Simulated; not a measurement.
# O3Sc2, PBEsol: a self-consistent calculation at fixed positions

Program: an electronic-structure code (development build), plane waves with its own PAW datasets. The cell is a known structure type with other elements put in, then strained and with its atoms displaced. It was generated, and needn't be a real material.

## Input

Lengths are in Å, energies in eV and positions fractional. Keys for the starting density, mixing and convergence are left out.

```yaml
crystal:
  lattice:
    - [1.813094, 3.125445, 0.049365]
    - [-1.802282, 3.119202, 0.003251]
    - [0.071104, 0.04684, 5.501019]
  atoms:
    - { symbol: O, position: [0.956165, 0.067494, 0.030395] }
    - { symbol: O, position: [0.310197, 0.336871, 0.671354] }
    - { symbol: O, position: [0.634642, 0.657743, 0.346601] }
    - { symbol: Sc, position: [0.370891, 0.313398, 0.25494] }
    - { symbol: Sc, position: [0.694082, 0.665116, 0.753888] }
kpoints:
  mp_grid: { grid: [6, 6, 4], shift: [0.5, 0.0, 0.0] }
magnetization:
  spin_polarized: false
scf:
  occupations: { method: fermi_dirac }
  lower_state_search: "off"
hamiltonian:
  pseudopotentials: { kind: paw }
  xc: pbesol
basis:
  ecutwfc: 420
```

## Result

- Free energy: -5914.1618 eV per cell, -1182.8324 eV per atom (its zero depends on the PAW datasets)
- Energy extrapolated to zero smearing: -5914.1618 eV per cell
- Valence electrons: 40
- k-points at the start of the run: 72
- Spin: not polarised

Electrons near each atom are the smooth valence density's integral over a sphere (radii in Å: O 0.95, Sc 1.40). The spheres may overlap, only waves up to 11 Å⁻¹ are summed, and the values aren't ionic charges.

| Atom | Electrons |
|---|---|
| O 1 | 5.58 |
| O 2 | 5.70 |
| O 3 | 5.70 |
| Sc 4 | 9.80 |
| Sc 5 | 9.71 |

Long-wave Fourier components of the smooth valence density, as the integral over the cell of the density times exp(-iG·r), in electrons:

| h k l | d, Å | Re | Im |
|---|---|---|---|
| 0 0 1 | 5.499 | -0.41 | -0.77 |
| 1 0 0 | 3.132 | -7.05 | 1.80 |
| 0 1 0 | 3.124 | -6.55 | -2.41 |
| 1 1 0 | 3.122 | -6.14 | -0.58 |
| 1 0 1 | 2.758 | 3.19 | 3.70 |
| 0 0 2 | 2.749 | -11.6 | -0.47 |
| 1 1 1 | 2.735 | 9.29 | -3.62 |
| 0 1 -1 | 2.732 | 10.7 | -0.29 |
| 0 1 1 | 2.700 | 1.67 | -3.21 |
| 1 1 -1 | 2.696 | 2.68 | 3.33 |
| 1 0 -1 | 2.687 | 9.61 | -0.68 |
| 1 0 2 | 2.099 | 4.32 | -1.70 |
| 1 1 2 | 2.081 | 13.5 | -1.92 |
| 0 1 -2 | 2.078 | 13.2 | 1.17 |

This state isn't known to be the ground state.
